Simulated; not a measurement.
# Sb2Mn2Sc, a composed functional: a self-consistent calculation at fixed positions

Program: an electronic-structure code (development build), plane waves with its own PAW datasets. The cell is a known structure type with other elements put in, at an estimated volume. It was generated, and needn't be a real material.

## Input

Lengths are in Å, energies in eV and positions fractional. Keys for the starting density, mixing and convergence are left out.

```yaml
crystal:
  lattice:
    - [4.42824, 0.0, 0.0]
    - [-2.21412, 3.834973, 0.0]
    - [0.0, 0.0, 7.42239]
  atoms:
    - { symbol: Sb, position: [0.3333, 0.6667, 0.26], spin: 0.0 }
    - { symbol: Sb, position: [0.6667, 0.3333, 0.74], spin: 0.0 }
    - { symbol: Mn, position: [0.3333, 0.6667, 0.62], spin: 4.5 }
    - { symbol: Mn, position: [0.6667, 0.3333, 0.38], spin: -4.5 }
    - { symbol: Sc, position: [0.0, 0.0, 0.0], spin: 0.0 }
kpoints:
  mp_grid: { grid: [3, 3, 1], shift: [0, 0, 0] }
magnetization:
  spin_polarized: true
scf:
  occupations: { method: fermi_dirac }
hamiltonian:
  pseudopotentials: { kind: paw }
  xc: { exchange: pbe, correlation: pbe, exx: { coeff: 0.12 } }
basis:
  ecutwfc: 420
```

## Result

The hybrid ran on the mesh above. Its free energy and density were then corrected to a 5×5×3 mesh, by adding the change that a PBE run showed between the two meshes.

- Free energy: -22906.2675 eV per cell, -4581.2535 eV per atom (its zero depends on the PAW datasets)
- Valence electrons: 71
- k-points at the start of the run: 4
- Spin: collinear
- Total spin moment of the cell: about 0.0 μB

Electrons near each atom are the smooth valence density's integral over a sphere (radii in Å: Sb 1.40, Mn 1.40, Sc 1.40). The spheres may overlap, only waves up to 11 Å⁻¹ are summed, and the values aren't ionic charges. The spin moments are the program's own, from other spheres that don't overlap.

| Atom | Electrons | Spin moment, μB |
|---|---|---|
| Sb 1 | 13.31 | 0.00 |
| Sb 2 | 13.31 | 0.00 |
| Mn 3 | 14.09 | 4.02 |
| Mn 4 | 14.09 | -4.02 |
| Sc 5 | 9.22 | 0.00 |

Long-wave Fourier components of the smooth valence density, as its integral over the cell times exp(-iG·r), in electrons:

| h k l | d, Å | Re | Im |
|---|---|---|---|
| 0 0 1 | 7.422 | -12.3 | 0.00 |
| 1 0 0 | 3.835 | -14.9 | 0.00 |
| 0 1 0 | 3.835 | -14.9 | 0.00 |
| 1 -1 0 | 3.835 | -14.9 | 0.00 |
| 0 0 2 | 3.711 | -12.0 | 0.00 |
| 1 0 1 | 3.407 | 11.6 | 0.00 |
| 1 0 -1 | 3.407 | 19.4 | 0.00 |
| 0 1 1 | 3.407 | 19.4 | 0.00 |
| 0 1 -1 | 3.407 | 11.6 | 0.00 |
| 1 -1 1 | 3.407 | 19.4 | 0.00 |
| 1 -1 -1 | 3.407 | 11.6 | 0.00 |
| 0 1 2 | 2.667 | 27.7 | 0.00 |
| 0 1 -2 | 2.667 | -1.85 | 0.00 |
| 1 0 2 | 2.667 | -1.85 | 0.00 |

This state isn't known to be the ground state.
